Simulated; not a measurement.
# O4Rb2Co2, RPBE: a self-consistent calculation at fixed positions

Program: an electronic-structure code (development build), plane waves with its own PAW datasets. The cell is a known structure type with other elements put in, at an estimated volume. It was generated, and needn't be a real material.

## Input

Lengths are in Å, energies in eV and positions fractional. Keys for the starting density, mixing and convergence are left out.

```yaml
crystal:
  lattice:
    - [3.983341, 0.0, 0.0]
    - [0.0, 3.983341, 0.0]
    - [0.0, 0.0, 8.265616]
  atoms:
    - { symbol: O, position: [0.75, 0.25, 0.0] }
    - { symbol: O, position: [0.25, 0.75, 0.0] }
    - { symbol: Rb, position: [0.25, 0.25, 0.6598] }
    - { symbol: Rb, position: [0.75, 0.75, 0.3402] }
    - { symbol: Co, position: [0.25, 0.25, 0.0768] }
    - { symbol: Co, position: [0.75, 0.75, 0.9232] }
    - { symbol: O, position: [0.25, 0.25, 0.3188] }
    - { symbol: O, position: [0.75, 0.75, 0.6812] }
kpoints:
  mp_grid: { grid: [5, 5, 2], shift: [0.0, 0.0, 0.5] }
magnetization:
  spin_polarized: false
scf:
  occupations: { method: fermi_dirac }
  lower_state_search: "off"
hamiltonian:
  pseudopotentials: { kind: paw }
  xc: rpbe
basis:
  ecutwfc: 420
```

## Result

- Free energy: -19083.2675 eV per cell, -2385.4084 eV per atom (its zero depends on the PAW datasets)
- Energy extrapolated to zero smearing: -19083.0677 eV per cell
- Valence electrons: 76
- k-points at the start of the run: 6
- Spin: not polarised

Electrons near each atom are the smooth valence density's integral over a sphere (radii in Å: O 0.95, Rb 1.40, Co 1.39). The spheres may overlap, only waves up to 11 Å⁻¹ are summed, and the values aren't ionic charges.

| Atom | Electrons |
|---|---|
| O 1 | 5.56 |
| O 2 | 5.56 |
| Rb 3 | 7.53 |
| Rb 4 | 7.53 |
| Co 5 | 16.54 |
| Co 6 | 16.54 |
| O 7 | 5.49 |
| O 8 | 5.49 |

Long-wave Fourier components of the smooth valence density, as the integral over the cell of the density times exp(-iG·r), in electrons:

| h k l | d, Å | Re | Im |
|---|---|---|---|
| 0 0 1 | 8.266 | 26.7 | 0.00 |
| 0 0 2 | 4.133 | 14.5 | 0.00 |
| 0 1 1 | 3.588 | -13.0 | 0.00 |
| 0 1 -1 | 3.588 | 13.0 | 0.00 |
| 1 0 1 | 3.588 | -13.0 | 0.00 |
| 1 0 -1 | 3.588 | 13.0 | 0.00 |
| 0 1 2 | 2.868 | -20.6 | 0.00 |
| 0 1 -2 | 2.868 | 20.6 | 0.00 |
| 1 0 2 | 2.868 | -20.6 | 0.00 |
| 1 0 -2 | 2.868 | 20.6 | 0.00 |
| 1 1 0 | 2.817 | -31.9 | 0.00 |
| 1 -1 0 | 2.817 | 31.9 | 0.00 |
| 0 0 3 | 2.755 | 27.0 | 0.00 |
| 1 1 1 | 2.666 | -5.32 | 0.00 |

This state isn't known to be the ground state. Spin polarisation was switched off, and a magnetic state may lie much lower.
